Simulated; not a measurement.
# Au4Br4Se4Cu4, r2SCAN: a self-consistent calculation at fixed positions

Program: an electronic-structure code (development build), plane waves with its own PAW datasets. The cell is a known structure type with other elements put in, at an estimated volume. It was generated, and needn't be a real material.

## Input

Lengths are in Å, energies in eV and positions fractional. Keys for the starting density, mixing and convergence are left out.

```yaml
crystal:
  lattice:
    - [9.902705, 0.0, 0.0]
    - [0.0, 9.086284, 0.0]
    - [0.0, 0.0, 4.094072]
  atoms:
    - { symbol: Au, position: [0.25, 0.22347, 0.5] }
    - { symbol: Au, position: [0.75, 0.77653, 0.5] }
    - { symbol: Br, position: [0.25, 0.9779, 0.0] }
    - { symbol: Br, position: [0.75, 0.0221, 0.0] }
    - { symbol: Au, position: [0.5, 0.5, 0.5] }
    - { symbol: Au, position: [0.0, 0.5, 0.5] }
    - { symbol: Se, position: [0.4852, 0.2428, 0.5] }
    - { symbol: Se, position: [0.5148, 0.7572, 0.5] }
    - { symbol: Se, position: [0.9852, 0.7572, 0.5] }
    - { symbol: Se, position: [0.0148, 0.2428, 0.5] }
    - { symbol: Br, position: [0.25, 0.5371, 0.0] }
    - { symbol: Br, position: [0.75, 0.4629, 0.0] }
    - { symbol: Cu, position: [0.5758, 0.2064, 0.0] }
    - { symbol: Cu, position: [0.4242, 0.7936, 0.0] }
    - { symbol: Cu, position: [0.0758, 0.7936, 0.0] }
    - { symbol: Cu, position: [0.9242, 0.2064, 0.0] }
kpoints:
  mp_grid: { grid: [2, 2, 5], shift: [0.0, 0.5, 0.5] }
magnetization:
  spin_polarized: false
scf:
  occupations: { method: fermi_dirac, width: 0.0722 }
  lower_state_search: "off"
hamiltonian:
  pseudopotentials: { kind: paw }
  xc: r2scan
basis:
  ecutwfc: 500
```

## Result

- Free energy: -112263.5414 eV per cell, -7016.4713 eV per atom (its zero depends on the PAW datasets)
- Energy extrapolated to zero smearing: -112263.4155 eV per cell
- Valence electrons: 244
- k-points at the start of the run: 6
- Spin: not polarised

Electrons near each atom are the smooth valence density's integral over a sphere (radii in Å: Au 1.40, Br 1.40, Se 1.40, Cu 1.40). The spheres may overlap, only waves up to 11 Å⁻¹ are summed, and the values aren't ionic charges.

| Atom | Electrons |
|---|---|
| Au 1 | 17.97 |
| Au 2 | 17.97 |
| Br 3 | 6.12 |
| Br 4 | 6.12 |
| Au 5 | 17.92 |
| Au 6 | 17.92 |
| Se 7 | 15.52 |
| Se 8 | 15.52 |
| Se 9 | 15.52 |
| Se 10 | 15.52 |
| Br 11 | 5.97 |
| Br 12 | 5.97 |
| Cu 13 | 18.63 |
| Cu 14 | 18.63 |
| Cu 15 | 18.63 |
| Cu 16 | 18.63 |

Long-wave Fourier components of the smooth valence density, as its integral over the cell times exp(-iG·r), in electrons:

| h k l | d, Å | Re | Im |
|---|---|---|---|
| 0 1 0 | 9.086 | -7.15 | 0.00 |
| 1 1 0 | 6.695 | -3.33 | 0.00 |
| 1 -1 0 | 6.695 | 3.33 | 0.00 |
| 2 0 0 | 4.951 | 72.6 | 0.00 |
| 0 2 0 | 4.543 | -90.3 | 0.00 |
| 2 1 0 | 4.348 | -22.1 | 0.00 |
| 2 -1 0 | 4.348 | -22.1 | 0.00 |
| 1 2 0 | 4.129 | 4.09 | 0.00 |
| 1 -2 0 | 4.129 | -4.09 | 0.00 |
| 0 0 1 | 4.094 | -26.6 | 0.00 |
| 0 1 1 | 3.733 | 37.8 | 0.00 |
| 0 1 -1 | 3.733 | 37.8 | 0.00 |
| 1 1 1 | 3.493 | 60.3 | 0.00 |
| 1 1 -1 | 3.493 | 60.3 | 0.00 |

This state isn't known to be the ground state.
